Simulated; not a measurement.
# O2LiCr, a composed functional: a self-consistent calculation at fixed positions

Program: an electronic-structure code (development build), plane waves with its own PAW datasets. The cell is strained, with displaced atoms. It was generated, and needn't be a real material.

## Input

Lengths are in Å, energies in eV and positions fractional. Keys for the starting density, mixing and convergence are left out.

```yaml
crystal:
  lattice:
    - [3.052224, -0.006638, -0.060657]
    - [-1.531861, 2.559383, 0.098367]
    - [-0.096748, -1.573768, 4.777435]
  atoms:
    - { symbol: O, position: [0.231031, 0.500908, 0.725044] }
    - { symbol: O, position: [0.743388, 0.539638, 0.282151] }
    - { symbol: Li, position: [0.994558, 0.989472, 0.995225] }
    - { symbol: Cr, position: [0.497993, 0.003877, 0.508399] }
kpoints:
  mp_grid: { grid: [4, 5, 2], shift: [0, 0, 0] }
magnetization:
  spin_polarized: false
scf:
  occupations: { method: fermi_dirac }
hamiltonian:
  pseudopotentials: { kind: paw }
  xc:
    exchange: pbe
    correlation: pbe
    exx: [{ coeff: 0.192, omega: 0.845 }, { coeff: 0.044 }]
basis:
  ecutwfc: 420
```

## Result

The hybrid ran on the mesh above. Its free energy and density were then corrected to a 7×7×4 mesh, by adding the change that a PBE run showed between the two meshes.

- Free energy: -4717.3982 eV per cell, -1179.3495 eV per atom (its zero depends on the PAW datasets)
- Valence electrons: 29
- k-points at the start of the run: 22
- Spin: not polarised

Electrons near each atom are the smooth valence density's integral over a sphere (radii in Å: O 0.95, Li 1.40, Cr 1.40). The spheres may overlap, only waves up to 11 Å⁻¹ are summed, and the values aren't ionic charges.

| Atom | Electrons |
|---|---|
| O 1 | 5.74 |
| O 2 | 5.70 |
| Li 3 | 3.09 |
| Cr 4 | 13.94 |

Long-wave Fourier components of the smooth valence density, as the integral over the cell of the density times exp(-iG·r), in electrons:

| h k l | d, Å | Re | Im |
|---|---|---|---|
| 0 0 1 | 4.815 | -11.2 | 0.71 |
| 1 -1 0 | 2.608 | -5.99 | -0.23 |
| 1 0 0 | 2.570 | -6.28 | -0.02 |
| 0 1 -1 | 2.492 | -6.00 | -0.21 |
| 1 0 -1 | 2.465 | 2.11 | -0.26 |
| 0 1 0 | 2.449 | 2.12 | 0.90 |
| 1 -1 1 | 2.417 | 2.18 | -1.54 |
| 0 0 2 | 2.407 | 2.44 | -0.41 |
| 1 -1 -1 | 2.187 | 15.1 | 2.03 |
| 1 0 1 | 2.111 | 14.8 | 0.18 |
| 0 1 -2 | 2.034 | 14.2 | 0.07 |
| 0 1 1 | 1.966 | -3.31 | 0.37 |
| 1 0 -2 | 1.946 | -3.15 | -0.56 |
| 1 -1 2 | 1.884 | -3.29 | 0.71 |

A later search on this cell and these settings reached a state 33 meV per atom lower, so the state above isn't the ground state. Spin polarisation was switched off, and a magnetic state may lie much lower.
